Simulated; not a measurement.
# CaMg2As2, PBE: a self-consistent calculation at fixed positions

Program: an electronic-structure code (development build), plane waves with its own PAW datasets. The cell is strained, with displaced atoms. It was generated, and needn't be a real material.

## Input

Lengths are in Å, energies in eV and positions fractional. Keys for the starting density, mixing and convergence are left out.

```yaml
crystal:
  lattice:
    - [2.113859, 3.821466, -0.051294]
    - [-2.250796, 3.900526, 0.068173]
    - [-0.196268, 0.01601, 7.061684]
  atoms:
    - { symbol: Ca, position: [0.999777, 0.939732, 0.037713] }
    - { symbol: Mg, position: [0.340699, 0.373421, 0.648471] }
    - { symbol: Mg, position: [0.673271, 0.638193, 0.371254] }
    - { symbol: As, position: [0.345814, 0.339081, 0.223084] }
    - { symbol: As, position: [0.674658, 0.653631, 0.761058] }
kpoints:
  mp_grid: { grid: [5, 5, 3], shift: [0.5, 0.5, 0.5] }
magnetization:
  spin_polarized: false
scf:
  occupations: { method: fermi_dirac }
  lower_state_search: "off"
hamiltonian:
  pseudopotentials: { kind: paw }
  xc: pbe
basis:
  ecutwfc: 420
```

## Result

- Free energy: -15380.7440 eV per cell, -3076.1488 eV per atom (its zero depends on the PAW datasets)
- Energy extrapolated to zero smearing: -15380.7440 eV per cell
- Valence electrons: 60
- k-points at the start of the run: 38
- Spin: not polarised

Electrons near each atom are the smooth valence density's integral over a sphere (radii in Å: Ca 1.40, Mg 1.40, As 1.40). The spheres may overlap, only waves up to 11 Å⁻¹ are summed, and the values aren't ionic charges.

| Atom | Electrons |
|---|---|
| Ca 1 | 8.52 |
| Mg 2 | 8.96 |
| Mg 3 | 8.93 |
| As 4 | 14.22 |
| As 5 | 14.16 |

Long-wave Fourier components of the smooth valence density, as the integral over the cell of the density times exp(-iG·r), in electrons:

| h k l | d, Å | Re | Im |
|---|---|---|---|
| 0 0 1 | 7.054 | 0.00 | -1.11 |
| 1 1 0 | 3.859 | -8.64 | 3.31 |
| 0 1 0 | 3.854 | -17.2 | 2.58 |
| 1 0 0 | 3.738 | -13.0 | 1.11 |
| 0 0 2 | 3.527 | -18.6 | -4.79 |
| 0 1 1 | 3.456 | 1.35 | -2.02 |
| 1 1 1 | 3.390 | 16.7 | 2.20 |
| 1 1 -1 | 3.381 | -1.88 | 5.23 |
| 1 0 -1 | 3.367 | 18.1 | -0.64 |
| 0 1 -1 | 3.313 | 19.4 | 2.97 |
| 1 0 1 | 3.242 | 0.69 | -2.64 |
| 0 1 2 | 2.669 | 3.18 | 1.63 |
| 1 0 -2 | 2.626 | 29.5 | 1.22 |
| 1 1 2 | 2.607 | 29.3 | -2.53 |

This state isn't known to be the ground state.
